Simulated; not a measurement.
# C8Na8, PBEsol: a self-consistent calculation at fixed positions

Program: an electronic-structure code (development build), plane waves with its own PAW datasets. The cell is disordered. It was generated, and needn't be a real material.

## Input

Lengths are in Å, energies in eV and positions fractional. Keys for the starting density, mixing and convergence are left out.

```yaml
crystal:
  lattice:
    - [4.831438, 0.439622, 0.988204]
    - [0.7051, 7.339619, 0.915189]
    - [-1.171981, 0.959266, 8.572262]
  atoms:
    - { symbol: C, position: [0.882131, 0.939943, 0.582822] }
    - { symbol: C, position: [0.324739, 0.228849, 0.371337] }
    - { symbol: C, position: [0.689156, 0.103697, 0.05615] }
    - { symbol: C, position: [0.735238, 0.527602, 0.964219] }
    - { symbol: C, position: [0.089385, 0.390996, 0.504725] }
    - { symbol: C, position: [0.86153, 0.920882, 0.359782] }
    - { symbol: C, position: [0.874181, 0.654569, 0.470889] }
    - { symbol: C, position: [0.936168, 0.272812, 0.936623] }
    - { symbol: Na, position: [0.600192, 0.323713, 0.644524] }
    - { symbol: Na, position: [0.817647, 0.278521, 0.301458] }
    - { symbol: Na, position: [0.30749, 0.400539, 0.077959] }
    - { symbol: Na, position: [0.581473, 0.912281, 0.837748] }
    - { symbol: Na, position: [0.402222, 0.878584, 0.505258] }
    - { symbol: Na, position: [0.082422, 0.607837, 0.742298] }
    - { symbol: Na, position: [0.819623, 0.707496, 0.171059] }
    - { symbol: Na, position: [0.239007, 0.979489, 0.147326] }
kpoints:
  mp_grid: { grid: [4, 3, 2], shift: [0.5, 0.0, 0.5] }
magnetization:
  spin_polarized: false
scf:
  occupations: { method: fermi_dirac }
  lower_state_search: "off"
hamiltonian:
  pseudopotentials: { kind: paw }
  xc: pbesol
basis:
  ecutwfc: 420
```

## Result

- Free energy: -13750.5187 eV per cell, -859.4074 eV per atom (its zero depends on the PAW datasets)
- Energy extrapolated to zero smearing: -13750.3597 eV per cell
- Valence electrons: 104
- k-points at the start of the run: 12
- Spin: not polarised

Electrons near each atom are the smooth valence density's integral over a sphere (radii in Å: C 1.06, Na 1.40). The spheres may overlap, only waves up to 11 Å⁻¹ are summed, and the values aren't ionic charges.

| Atom | Electrons |
|---|---|
| C 1 | 3.17 |
| C 2 | 3.17 |
| C 3 | 3.16 |
| C 4 | 3.21 |
| C 5 | 3.17 |
| C 6 | 3.23 |
| C 7 | 3.21 |
| C 8 | 3.16 |
| Na 9 | 8.18 |
| Na 10 | 8.34 |
| Na 11 | 8.35 |
| Na 12 | 8.25 |
| Na 13 | 8.35 |
| Na 14 | 8.32 |
| Na 15 | 8.32 |
| Na 16 | 8.29 |

Long-wave Fourier components of the smooth valence density, as its integral over the cell times exp(-iG·r), in electrons:

| h k l | d, Å | Re | Im |
|---|---|---|---|
| 0 0 1 | 8.493 | -0.81 | -6.97 |
| 0 1 0 | 7.115 | 1.72 | -1.30 |
| 0 1 1 | 6.112 | -9.18 | -7.54 |
| 0 1 -1 | 4.971 | 3.08 | 4.34 |
| 1 0 0 | 4.843 | 1.37 | 9.35 |
| 1 1 0 | 4.422 | -12.7 | 3.60 |
| 1 0 1 | 4.266 | -1.74 | -7.92 |
| 0 0 2 | 4.246 | 0.93 | -11.1 |
| 1 1 1 | 4.203 | -14.9 | -0.24 |
| 1 0 -1 | 4.151 | -0.49 | 5.95 |
| 0 1 2 | 4.032 | 2.33 | 2.21 |
| 1 1 -1 | 3.691 | 4.20 | 2.14 |
| 1 -1 0 | 3.685 | -10.3 | -5.63 |
| 0 2 0 | 3.557 | -1.68 | 20.0 |

This state isn't known to be the ground state.
